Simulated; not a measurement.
# BaSnAg2S4, r2SCAN: a self-consistent calculation at fixed positions

Program: an electronic-structure code (development build), plane waves with its own PAW datasets. The cell is disordered. It was generated, and needn't be a real material.

## Input

Lengths are in Å, energies in eV and positions fractional. Keys for the starting density, mixing and convergence are left out.

```yaml
crystal:
  lattice:
    - [5.035927, -0.06864, -0.400038]
    - [1.490073, 6.371013, -1.514312]
    - [0.59174, 0.082168, 6.136777]
  atoms:
    - { symbol: Ba, position: [0.305908, 0.117988, 0.468576] }
    - { symbol: Sn, position: [0.71015, 0.448255, 0.366655] }
    - { symbol: Ag, position: [0.156792, 0.768778, 0.910918] }
    - { symbol: Ag, position: [0.806769, 0.415595, 0.872662] }
    - { symbol: S, position: [0.698596, 0.086408, 0.040754] }
    - { symbol: S, position: [0.905227, 0.806405, 0.327603] }
    - { symbol: S, position: [0.653242, 0.790739, 0.734891] }
    - { symbol: S, position: [0.308688, 0.395265, 0.053616] }
kpoints:
  mp_grid: { grid: [4, 3, 3], shift: [0.0, 0.0, 0.0] }
magnetization:
  spin_polarized: false
scf:
  occupations: { method: fermi_dirac, width: 0.0404 }
  lower_state_search: "off"
hamiltonian:
  pseudopotentials: { kind: paw }
  xc: r2scan
basis:
  ecutwfc: 500
```

## Result

- Free energy: -30835.4593 eV per cell, -3854.4324 eV per atom (its zero depends on the PAW datasets)
- Energy extrapolated to zero smearing: -30835.4443 eV per cell
- Valence electrons: 86
- k-points at the start of the run: 19
- Spin: not polarised

Electrons near each atom are the smooth valence density's integral over a sphere (radii in Å: Ba 1.40, Sn 1.40, Ag 1.40, S 1.32). The spheres may overlap, only waves up to 11 Å⁻¹ are summed, and the values aren't ionic charges.

| Atom | Electrons |
|---|---|
| Ba 1 | 7.33 |
| Sn 2 | 12.08 |
| Ag 3 | 17.90 |
| Ag 4 | 17.94 |
| S 5 | 5.17 |
| S 6 | 5.15 |
| S 7 | 5.21 |
| S 8 | 5.18 |

Long-wave Fourier components of the smooth valence density, as the integral over the cell of the density times exp(-iG·r), in electrons:

| h k l | d, Å | Re | Im |
|---|---|---|---|
| 0 1 0 | 6.410 | -15.3 | 3.51 |
| 0 0 1 | 6.041 | 17.8 | 8.57 |
| 0 1 -1 | 4.913 | 2.05 | 9.37 |
| 1 0 0 | 4.912 | 7.79 | 12.7 |
| 1 1 0 | 4.430 | 12.1 | -9.16 |
| 0 1 1 | 4.015 | -12.7 | 4.54 |
| 1 0 1 | 3.933 | 11.5 | 2.22 |
| 1 1 -1 | 3.720 | 7.02 | 4.76 |
| 1 0 -1 | 3.700 | 8.64 | -9.75 |
| 1 -1 0 | 3.522 | -15.5 | -26.5 |
| 1 1 1 | 3.441 | 19.2 | 10.4 |
| 1 -1 1 | 3.270 | -17.2 | -13.1 |
| 0 2 0 | 3.205 | -2.06 | 19.6 |
| 0 2 -1 | 3.099 | -1.83 | 17.8 |

This state isn't known to be the ground state.
